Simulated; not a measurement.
# Th2Br8, r2SCAN: a self-consistent calculation at fixed positions

Program: an electronic-structure code (development build), plane waves with its own PAW datasets. The cell is strained, with displaced atoms. It was generated, and needn't be a real material.

## Input

Lengths are in Å, energies in eV and positions fractional. Keys for the starting density, mixing and convergence are left out.

```yaml
crystal:
  lattice:
    - [-4.540196, 4.590448, 4.060221]
    - [4.547954, -4.573394, 4.049794]
    - [4.513437, 4.546634, -4.041094]
  atoms:
    - { symbol: Th, position: [0.114475, 0.873942, 0.221377] }
    - { symbol: Th, position: [0.865871, 0.098197, 0.718963] }
    - { symbol: Br, position: [0.370432, 0.807688, 0.590181] }
    - { symbol: Br, position: [0.780737, 0.718958, 0.419824] }
    - { symbol: Br, position: [0.743187, 0.808466, 0.958051] }
    - { symbol: Br, position: [0.773679, 0.357186, 0.05851] }
    - { symbol: Br, position: [0.644299, 0.193825, 0.436897] }
    - { symbol: Br, position: [0.200475, 0.657651, 0.92796] }
    - { symbol: Br, position: [0.250312, 0.208127, 0.053915] }
    - { symbol: Br, position: [0.191783, 0.242862, 0.539682] }
kpoints:
  mp_grid: { grid: [3, 3, 3], shift: [0.0, 0.0, 0.0] }
magnetization:
  spin_polarized: false
scf:
  occupations: { method: fermi_dirac }
  lower_state_search: "off"
hamiltonian:
  pseudopotentials: { kind: paw }
  xc: r2scan
basis:
  ecutwfc: 500
```

## Result

- Free energy: -48851.0596 eV per cell, -4885.1060 eV per atom (its zero depends on the PAW datasets)
- Energy extrapolated to zero smearing: -48851.0596 eV per cell
- Valence electrons: 80
- k-points at the start of the run: 14
- Spin: not polarised

Electrons near each atom are the smooth valence density's integral over a sphere (radii in Å: Th 1.40, Br 1.40). The spheres may overlap, only waves up to 11 Å⁻¹ are summed, and the values aren't ionic charges.

| Atom | Electrons |
|---|---|
| Th 1 | 8.40 |
| Th 2 | 8.36 |
| Br 3 | 6.09 |
| Br 4 | 6.15 |
| Br 5 | 6.17 |
| Br 6 | 6.08 |
| Br 7 | 6.14 |
| Br 8 | 6.14 |
| Br 9 | 6.14 |
| Br 10 | 6.15 |

Long-wave Fourier components of the smooth valence density, as its integral over the cell times exp(-iG·r), in electrons:

| h k l | d, Å | Re | Im |
|---|---|---|---|
| 1 -1 0 | 6.453 | 1.68 | -0.55 |
| 0 0 1 | 6.415 | 0.63 | -0.50 |
| 1 0 0 | 6.078 | 10.1 | 1.60 |
| 0 1 -1 | 6.053 | -8.90 | 1.28 |
| 0 1 0 | 6.049 | 12.9 | 1.15 |
| 1 0 -1 | 6.037 | 8.52 | -0.88 |
| 1 -1 1 | 4.569 | -18.0 | -5.38 |
| 1 -1 -1 | 4.531 | 18.1 | -0.91 |
| 1 1 -1 | 4.055 | 1.52 | 0.20 |
| 2 -1 0 | 3.655 | 3.31 | -0.65 |
| 1 -2 1 | 3.647 | -0.98 | 1.29 |
| 1 0 1 | 3.644 | 2.91 | -2.15 |
| 2 -1 -1 | 3.637 | 0.90 | -0.08 |
| 1 -2 0 | 3.636 | 2.06 | 2.88 |

This state isn't known to be the ground state.
